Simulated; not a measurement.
# Re5S4PBr2, r2SCAN: a self-consistent calculation at fixed positions

Program: an electronic-structure code (development build), plane waves with its own PAW datasets. The cell is a slab in vacuum. It was generated, and needn't be a real material.

## Input

Lengths are in Å, energies in eV and positions fractional. Keys for the starting density, mixing and convergence are left out.

```yaml
crystal:
  lattice:
    - [6.07959, 0.0, 0.0]
    - [2.958872, -5.204553, 0.0]
    - [0.0, 0.0, 22.19511598]
  atoms:
    - { symbol: Re, position: [0.987335, 0.412137, 0.61608391] }
    - { symbol: Re, position: [0.363115, 0.65395, 0.38060057] }
    - { symbol: Re, position: [0.633645, 0.106753, 0.5249439] }
    - { symbol: Re, position: [0.440049, 0.645354, 0.52361371] }
    - { symbol: Re, position: [0.587617, 0.059941, 0.38082261] }
    - { symbol: S, position: [0.712394, 0.409509, 0.4420838] }
    - { symbol: S, position: [0.2871, 0.111803, 0.4574738] }
    - { symbol: P, position: [0.023415, 0.460208, 0.45274379] }
    - { symbol: S, position: [0.985623, 0.630479, 0.52717938] }
    - { symbol: S, position: [0.00827, 0.650445, 0.38233234] }
    - { symbol: Br, position: [0.318792, 0.980209, 0.61914998] }
    - { symbol: Br, position: [0.630988, 0.322507, 0.61939944] }
kpoints:
  mp_grid: { grid: [4, 4, 1], shift: [0.5, 0.0, 0.0] }
magnetization:
  spin_polarized: false
scf:
  occupations: { method: fermi_dirac }
hamiltonian:
  pseudopotentials: { kind: paw }
  xc: r2scan
basis:
  ecutwfc: 500
efield:
  axis: 3
  dipole_correction: true
  amplitude: 0.009
```

## Result

- Free energy: -64352.1113 eV per cell, -5362.6759 eV per atom (its zero depends on the PAW datasets)
- Energy extrapolated to zero smearing: -64351.8621 eV per cell
- Valence electrons: 118
- k-points at the start of the run: 8
- Spin: not polarised

Electrons near each atom are the smooth valence density's integral over a sphere (radii in Å: Re 1.40, S 1.32, P 1.39, Br 1.40). The spheres may overlap, only waves up to 11 Å⁻¹ are summed, and the values aren't ionic charges.

| Atom | Electrons |
|---|---|
| Re 1 | 13.57 |
| Re 2 | 13.56 |
| Re 3 | 13.37 |
| Re 4 | 13.36 |
| Re 5 | 13.26 |
| S 6 | 5.73 |
| S 7 | 5.77 |
| P 8 | 6.38 |
| S 9 | 5.80 |
| S 10 | 5.95 |
| Br 11 | 6.22 |
| Br 12 | 6.28 |

Long-wave Fourier components of the smooth valence density, as its integral over the cell times exp(-iG·r), in electrons:

| h k l | d, Å | Re | Im |
|---|---|---|---|
| 0 0 1 | 22.195 | -98.2 | -4.53 |
| 0 0 2 | 11.098 | 50.5 | 5.62 |
| 0 0 3 | 7.398 | -2.06 | -1.99 |
| 0 0 4 | 5.549 | -23.6 | -4.85 |
| 1 0 0 | 5.285 | -20.8 | 1.33 |
| 1 1 0 | 5.214 | -1.60 | 4.29 |
| 0 1 0 | 5.205 | -10.4 | -2.07 |
| 1 0 1 | 5.141 | 15.7 | 8.98 |
| 1 0 -1 | 5.141 | 21.1 | -13.0 |
| 1 1 1 | 5.076 | 12.3 | -8.09 |
| 1 1 -1 | 5.076 | -11.1 | 0.09 |
| 0 1 1 | 5.067 | 18.8 | -3.11 |
| 0 1 -1 | 5.067 | -1.65 | 6.22 |
| 1 0 2 | 4.772 | -8.38 | -11.2 |

This state isn't known to be the ground state.
